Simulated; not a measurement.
# Cs2SbAgCl6, LDA with spin-orbit coupling: a self-consistent calculation at fixed positions

Program: an electronic-structure code (development build), plane waves with its own PAW datasets. The cell is strained, with displaced atoms. It was generated, and needn't be a real material.

## Input

Lengths are in Å, energies in eV and positions fractional. Keys for the starting density, mixing and convergence are left out.

```yaml
crystal:
  lattice:
    - [-0.129297, 5.186261, 5.218723]
    - [5.527576, -0.11803, 5.207456]
    - [5.468961, 5.116379, -0.059416]
  atoms:
    - { symbol: Cs, position: [0.243803, 0.238465, 0.280088] }
    - { symbol: Cs, position: [0.74504, 0.767843, 0.742441] }
    - { symbol: Sb, position: [0.997555, 0.01509, 0.99297] }
    - { symbol: Ag, position: [0.493121, 0.488121, 0.494902] }
    - { symbol: Cl, position: [0.750241, 0.249741, 0.242619] }
    - { symbol: Cl, position: [0.24434, 0.748596, 0.236957] }
    - { symbol: Cl, position: [0.261513, 0.758784, 0.744575] }
    - { symbol: Cl, position: [0.755792, 0.250647, 0.7735] }
    - { symbol: Cl, position: [0.244685, 0.244664, 0.769761] }
    - { symbol: Cl, position: [0.736532, 0.773086, 0.253337] }
kpoints:
  mp_grid: { grid: [3, 3, 3], shift: [0.5, 0.0, 0.0] }
magnetization:
  noncollinear: true
  spin_orbit: true
scf:
  occupations: { method: fermi_dirac }
hamiltonian:
  pseudopotentials: { kind: paw_fr }
  xc: lda
basis:
  ecutwfc: 420
```

## Result

- Free energy: -31093.2485 eV per cell, -3109.3248 eV per atom (its zero depends on the PAW datasets)
- Energy extrapolated to zero smearing: -31093.2482 eV per cell
- Valence electrons: 94
- k-points at the start of the run: 14
- Spin: spinor wavefunctions, with every site's spin moment under 0.01 μB

Electrons near each atom are the smooth valence density's integral over a sphere (radii in Å: Cs 1.40, Sb 1.40, Ag 1.40, Cl 1.28). The spheres may overlap, only waves up to 11 Å⁻¹ are summed, and the values aren't ionic charges.

| Atom | Electrons |
|---|---|
| Cs 1 | 6.65 |
| Cs 2 | 6.65 |
| Sb 3 | 12.97 |
| Ag 4 | 17.87 |
| Cl 5 | 6.16 |
| Cl 6 | 6.19 |
| Cl 7 | 6.13 |
| Cl 8 | 6.22 |
| Cl 9 | 6.21 |
| Cl 10 | 6.16 |

Long-wave Fourier components of the smooth valence density, as its integral over the cell times exp(-iG·r), in electrons:

| h k l | d, Å | Re | Im |
|---|---|---|---|
| 1 0 0 | 6.232 | -4.55 | -0.57 |
| 0 1 0 | 6.220 | -1.74 | -2.44 |
| 0 0 1 | 6.131 | -3.81 | -0.02 |
| 1 1 1 | 6.040 | -0.98 | -3.04 |
| 0 1 1 | 5.560 | 27.7 | 0.29 |
| 1 1 0 | 5.242 | 27.5 | 0.06 |
| 1 0 1 | 5.208 | 27.7 | 2.62 |
| 1 -1 0 | 3.869 | 24.3 | 2.35 |
| 1 0 -1 | 3.840 | 24.4 | 0.59 |
| 1 2 1 | 3.789 | 23.8 | 2.60 |
| 1 1 2 | 3.736 | 23.9 | 0.76 |
| 0 1 -1 | 3.712 | 23.8 | -1.43 |
| 2 1 1 | 3.677 | 23.7 | 2.20 |
| 1 -1 -1 | 3.356 | -5.43 | 1.36 |

This state isn't known to be the ground state.
